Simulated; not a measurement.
# BaRh2, r2SCAN with spin-orbit coupling: a self-consistent calculation at fixed positions

Program: an electronic-structure code (development build), plane waves with its own PAW datasets. The cell is a known structure type with other elements put in, then strained and with its atoms displaced. It was generated, and needn't be a real material.

## Input

Lengths are in Å, energies in eV and positions fractional. Keys for the starting density, mixing and convergence are left out.

```yaml
crystal:
  lattice:
    - [4.576897, -0.032078, -0.050381]
    - [-2.316229, 3.98453, 0.050118]
    - [-0.043197, 0.024679, 3.858144]
  atoms:
    - { symbol: Ba, position: [0.977954, 0.994768, 0.979577] }
    - { symbol: Rh, position: [0.361172, 0.692171, 0.463753], spin: 1, spin_axis: [-0.0112, 0.0064, 0.99992] }
    - { symbol: Rh, position: [0.720238, 0.338269, 0.494704], spin: 1, spin_axis: [-0.0112, 0.0064, 0.99992] }
kpoints:
  mp_grid: { grid: [5, 5, 5], shift: [0.0, 0.0, 0.5] }
magnetization:
  noncollinear: true
  spin_orbit: true
scf:
  occupations: { method: fermi_dirac }
hamiltonian:
  pseudopotentials: { kind: paw_fr }
  xc: r2scan
basis:
  ecutwfc: 500
```

## Result

- Free energy: -18767.1396 eV per cell, -6255.7132 eV per atom (its zero depends on the PAW datasets)
- Energy extrapolated to zero smearing: -18767.0791 eV per cell
- Valence electrons: 44
- k-points at the start of the run: 125
- Spin: spinor wavefunctions
- Total spin moment of the cell: about (0.0, 0.0, 1.2) μB

Electrons near each atom are the smooth valence density's integral over a sphere (radii in Å: Ba 1.40, Rh 1.40). The spheres may overlap, only waves up to 11 Å⁻¹ are summed, and the values aren't ionic charges. The spin moments are the program's own, under a smooth weight round each atom that overlaps its neighbours', so an atom can show some of a neighbour's spin and they needn't add up to the total.

| Atom | Electrons | Spin moment (x, y, z), μB |
|---|---|---|
| Ba 1 | 7.47 | 0.00, 0.00, 0.00 |
| Rh 2 | 16.20 | -0.01, 0.00, 0.56 |
| Rh 3 | 16.21 | -0.01, 0.00, 0.55 |

Long-wave Fourier components of the smooth valence density, as its integral over the cell times exp(-iG·r), in electrons:

| h k l | d, Å | Re | Im |
|---|---|---|---|
| 1 -1 0 | 3.988 | -10.8 | 3.13 |
| 0 1 0 | 3.968 | -6.27 | 1.27 |
| 1 0 0 | 3.941 | -5.63 | 3.52 |
| 0 0 1 | 3.857 | -20.1 | -2.65 |
| 1 -1 -1 | 2.808 | 13.5 | -3.22 |
| 0 1 1 | 2.783 | 13.5 | 0.83 |
| 1 0 -1 | 2.774 | 12.4 | -3.85 |
| 0 1 -1 | 2.749 | 9.66 | -1.85 |
| 1 0 1 | 2.739 | 9.36 | -0.11 |
| 1 -1 1 | 2.738 | 16.4 | 0.23 |
| 1 -2 0 | 2.304 | 17.6 | -0.91 |
| 2 -1 0 | 2.288 | 16.0 | -5.98 |
| 1 1 0 | 2.277 | 16.9 | -5.31 |
| 1 -2 -1 | 1.997 | -12.0 | 2.52 |

This state isn't known to be the ground state.
